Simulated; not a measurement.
# W2PdGeTe4, a composed functional: a self-consistent calculation at fixed positions

Program: an electronic-structure code (development build), plane waves with its own PAW datasets. The cell is a known structure type with other elements put in, at an estimated volume. It was generated, and needn't be a real material.

## Input

Lengths are in Å, energies in eV and positions fractional. Keys for the starting density, mixing and convergence are left out.

```yaml
crystal:
  lattice:
    - [-3.90810439, 3.90810439, 3.30545826]
    - [3.90810439, -3.90810439, 3.30545826]
    - [3.90810439, 3.90810439, -3.30545826]
  atoms:
    - { symbol: W, position: [0.5, 0.0, 0.5] }
    - { symbol: W, position: [0.0, 0.5, 0.5] }
    - { symbol: Pd, position: [0.5, 0.5, 0.0] }
    - { symbol: Ge, position: [0.0, 0.0, 0.0] }
    - { symbol: Te, position: [0.40113, 0.40113, 0.35148] }
    - { symbol: Te, position: [0.59887, 0.95035, 0.0] }
    - { symbol: Te, position: [0.04965, 0.04965, 0.64852] }
    - { symbol: Te, position: [0.95035, 0.59887, 0.0] }
kpoints:
  mp_grid: { grid: [4, 4, 3], shift: [0.0, 0.0, 0.5] }
magnetization:
  spin_polarized: false
scf:
  occupations: { method: fermi_dirac }
  lower_state_search: "off"
hamiltonian:
  pseudopotentials: { kind: paw }
  xc: { exchange: { rpw86: 0.83, rpbe: 0.17 }, correlation: pbe }
basis:
  ecutwfc: 420
```

## Result

- Free energy: -60317.0602 eV per cell, -7539.6325 eV per atom (its zero depends on the PAW datasets)
- Energy extrapolated to zero smearing: -60316.8738 eV per cell
- Valence electrons: 124
- k-points at the start of the run: 17
- Spin: not polarised

Electrons near each atom are the smooth valence density's integral over a sphere (radii in Å: W 1.40, Pd 1.40, Ge 1.40, Te 1.40). The spheres may overlap, only waves up to 11 Å⁻¹ are summed, and the values aren't ionic charges.

| Atom | Electrons |
|---|---|
| W 1 | 11.88 |
| W 2 | 11.88 |
| Pd 3 | 17.35 |
| Ge 4 | 13.46 |
| Te 5 | 14.15 |
| Te 6 | 14.15 |
| Te 7 | 14.15 |
| Te 8 | 14.15 |

Long-wave Fourier components of the smooth valence density, as its integral over the cell times exp(-iG·r), in electrons:

| h k l | d, Å | Re | Im |
|---|---|---|---|
| 0 0 1 | 5.527 | 16.1 | 0.00 |
| 1 -1 0 | 5.527 | 16.1 | 0.00 |
| 0 1 0 | 5.048 | 0.18 | 0.00 |
| 0 1 -1 | 5.048 | 0.18 | 0.00 |
| 1 0 0 | 5.048 | 0.18 | 0.00 |
| 1 0 -1 | 5.048 | 0.18 | 0.00 |
| 1 -1 1 | 3.908 | 16.3 | 0.00 |
| 1 -1 -1 | 3.908 | 16.3 | 0.00 |
| 1 1 -1 | 3.305 | 0.15 | 0.00 |
| 0 1 1 | 3.090 | -3.73 | 27.2 |
| 0 1 -2 | 3.090 | -3.73 | 27.2 |
| 1 0 1 | 3.090 | -3.73 | 27.2 |
| 1 0 -2 | 3.090 | -3.73 | 27.2 |
| 1 -2 0 | 3.090 | -3.73 | 27.2 |

This state isn't known to be the ground state.
